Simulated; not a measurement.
# Cs4O8Sc2Si2, PBE: a self-consistent calculation at fixed positions

Program: an electronic-structure code (development build), plane waves with its own PAW datasets. The cell is a known structure type with other elements put in, at an estimated volume. It was generated, and needn't be a real material.

## Input

Lengths are in Å, energies in eV and positions fractional. Keys for the starting density, mixing and convergence are left out.

```yaml
crystal:
  lattice:
    - [5.876612, 0.0, 0.0]
    - [2.938306, -6.27158, 0.0]
    - [0.0, 0.0, -8.229274]
  atoms:
    - { symbol: Cs, position: [0.0739, 0.8522, 0.7698] }
    - { symbol: Cs, position: [0.9261, 0.1478, 0.2698] }
    - { symbol: Cs, position: [0.5915, 0.817, 0.4201] }
    - { symbol: Cs, position: [0.4085, 0.183, 0.9201] }
    - { symbol: O, position: [0.646, 0.708, 0.79] }
    - { symbol: O, position: [0.354, 0.292, 0.29] }
    - { symbol: Sc, position: [0.7935, 0.413, 0.6921] }
    - { symbol: Sc, position: [0.2065, 0.587, 0.1921] }
    - { symbol: Si, position: [0.6977, 0.6046, 0.9795] }
    - { symbol: Si, position: [0.3023, 0.3954, 0.4795] }
    - { symbol: O, position: [0.4335, 0.683, 0.08] }
    - { symbol: O, position: [0.5665, 0.317, 0.58] }
    - { symbol: O, position: [0.8835, 0.683, 0.08] }
    - { symbol: O, position: [0.1165, 0.317, 0.58] }
    - { symbol: O, position: [0.827, 0.346, 0.942] }
    - { symbol: O, position: [0.173, 0.654, 0.442] }
kpoints:
  mp_grid: { grid: [4, 3, 3], shift: [0.0, 0.0, 0.0] }
magnetization:
  spin_polarized: false
scf:
  occupations: { method: fermi_dirac, width: 0.0168 }
  lower_state_search: "off"
hamiltonian:
  pseudopotentials: { kind: paw }
  xc: pbe
total_charge: -2
basis:
  ecutwfc: 420
```

## Result

- Free energy: -32761.5845 eV per cell, -2047.5990 eV per atom (its zero depends on the PAW datasets)
- Energy extrapolated to zero smearing: -32761.5822 eV per cell
- Valence electrons: 116
- k-points at the start of the run: 14
- Spin: not polarised

Electrons near each atom are the smooth valence density's integral over a sphere (radii in Å: Cs 1.40, O 0.95, Sc 1.40, Si 1.40). The spheres may overlap, only waves up to 11 Å⁻¹ are summed, and the values aren't ionic charges.

| Atom | Electrons |
|---|---|
| Cs 1 | 6.78 |
| Cs 2 | 6.78 |
| Cs 3 | 6.78 |
| Cs 4 | 6.78 |
| O 5 | 5.82 |
| O 6 | 5.82 |
| Sc 7 | 10.46 |
| Sc 8 | 10.46 |
| Si 9 | 7.04 |
| Si 10 | 7.04 |
| O 11 | 5.85 |
| O 12 | 5.85 |
| O 13 | 5.85 |
| O 14 | 5.85 |
| O 15 | 5.82 |
| O 16 | 5.82 |

Long-wave Fourier components of the smooth valence density, as its integral over the cell times exp(-iG·r), in electrons:

| h k l | d, Å | Re | Im |
|---|---|---|---|
| 0 1 0 | 6.272 | -25.9 | 0.00 |
| 1 0 0 | 5.322 | 0.46 | 0.00 |
| 1 1 0 | 5.322 | 0.46 | 0.00 |
| 0 1 1 | 4.988 | 6.63 | 9.73 |
| 0 1 -1 | 4.988 | -6.63 | 9.73 |
| 1 0 1 | 4.469 | -18.3 | 6.02 |
| 1 0 -1 | 4.469 | 18.3 | 6.02 |
| 1 1 1 | 4.469 | 18.3 | -6.02 |
| 1 1 -1 | 4.469 | -18.3 | -6.02 |
| 0 0 2 | 4.115 | -2.75 | -4.70 |
| 0 1 2 | 3.440 | -2.15 | 13.0 |
| 0 1 -2 | 3.440 | -2.15 | -13.0 |
| 1 2 0 | 3.407 | -3.35 | 0.00 |
| 1 -1 0 | 3.407 | -3.35 | 0.00 |

This state isn't known to be the ground state.
